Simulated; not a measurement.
# FeMn2, PBE: a self-consistent calculation at fixed positions

Program: an electronic-structure code (development build), plane waves with its own PAW datasets. The cell is a known structure type with other elements put in, at an estimated volume, with no exact symmetry. It was generated, and needn't be a real material.

## Input

Lengths are in Å, energies in eV and positions fractional. Keys for the starting density, mixing and convergence are left out.

```yaml
crystal:
  lattice:
    - [2.74614266, -0.08394363, 0.17401068]
    - [-1.4397771, 2.39978259, -0.08333927]
    - [-0.02611471, 0.23906574, 6.18593955]
  atoms:
    - { symbol: Fe, position: [0.028447182, 0.0206189, 0.000327916], spin: 2.64, spin_axis: [0.0, 0.0, 1.0] }
    - { symbol: Mn, position: [0.36057326, 0.701018803, 0.334079044], spin: 2.96, spin_axis: [0.62716, 0.0, 0.77889] }
    - { symbol: Mn, position: [0.639527765, 0.334262367, 0.657088145], spin: 2.96, spin_axis: [0.97698, 0.0, 0.21333] }
kpoints:
  mp_grid: { grid: [8, 8, 3], shift: [0.0, 0.5, 0.0] }
magnetization:
  noncollinear: true
  spin_orbit: false
scf:
  occupations: { method: fermi_dirac }
hamiltonian:
  pseudopotentials: { kind: paw }
  xc: pbe
basis:
  ecutwfc: 420
```

## Result

The moments were held by a constraint that the input above leaves out: spin_locking {"lock_directions": true}.

- Free energy: -12277.0230 eV per cell, -4092.3410 eV per atom (its zero depends on the PAW datasets)
- Energy extrapolated to zero smearing: -12276.9384 eV per cell
- Valence electrons: 46
- k-points at the start of the run: 96
- Spin: spinor wavefunctions
- Total spin moment of the cell: about (3.2, 0.0, 4.2) μB

Electrons near each atom are the smooth valence density's integral over a sphere (radii in Å: Fe 1.40, Mn 1.40). The spheres may overlap, only waves up to 11 Å⁻¹ are summed, and the values aren't ionic charges. The spin moments are the program's own, under a smooth weight round each atom that overlaps its neighbours', so an atom can show some of a neighbour's spin and they needn't add up to the total.

| Atom | Electrons | Spin moment (x, y, z), μB |
|---|---|---|
| Fe 1 | 15.62 | 0.02, 0.00, 2.28 |
| Mn 2 | 14.63 | 1.14, 0.00, 1.40 |
| Mn 3 | 14.59 | 1.84, 0.00, 0.42 |

Long-wave Fourier components of the smooth valence density, as its integral over the cell times exp(-iG·r), in electrons:

| h k l | d, Å | Re | Im |
|---|---|---|---|
| 0 0 1 | 6.174 | 0.27 | -0.43 |
| 0 0 2 | 3.087 | 2.27 | -0.57 |
| 1 -1 0 | 2.435 | 2.06 | -1.36 |
| 0 1 0 | 2.352 | 2.56 | -0.47 |
| 1 0 0 | 2.309 | -1.58 | -1.69 |
| 1 -1 1 | 2.290 | 26.1 | 1.84 |
| 1 -1 -1 | 2.242 | 0.51 | -1.16 |
| 0 1 1 | 2.231 | 25.5 | -2.57 |
| 1 0 1 | 2.216 | 3.87 | -1.80 |
| 0 1 -1 | 2.167 | -0.02 | 0.11 |
| 1 0 -1 | 2.113 | 24.2 | -1.98 |
| 0 0 3 | 2.058 | 23.7 | 1.21 |
| 1 -1 2 | 1.941 | -0.57 | -1.88 |
| 1 0 2 | 1.917 | 21.7 | -0.69 |
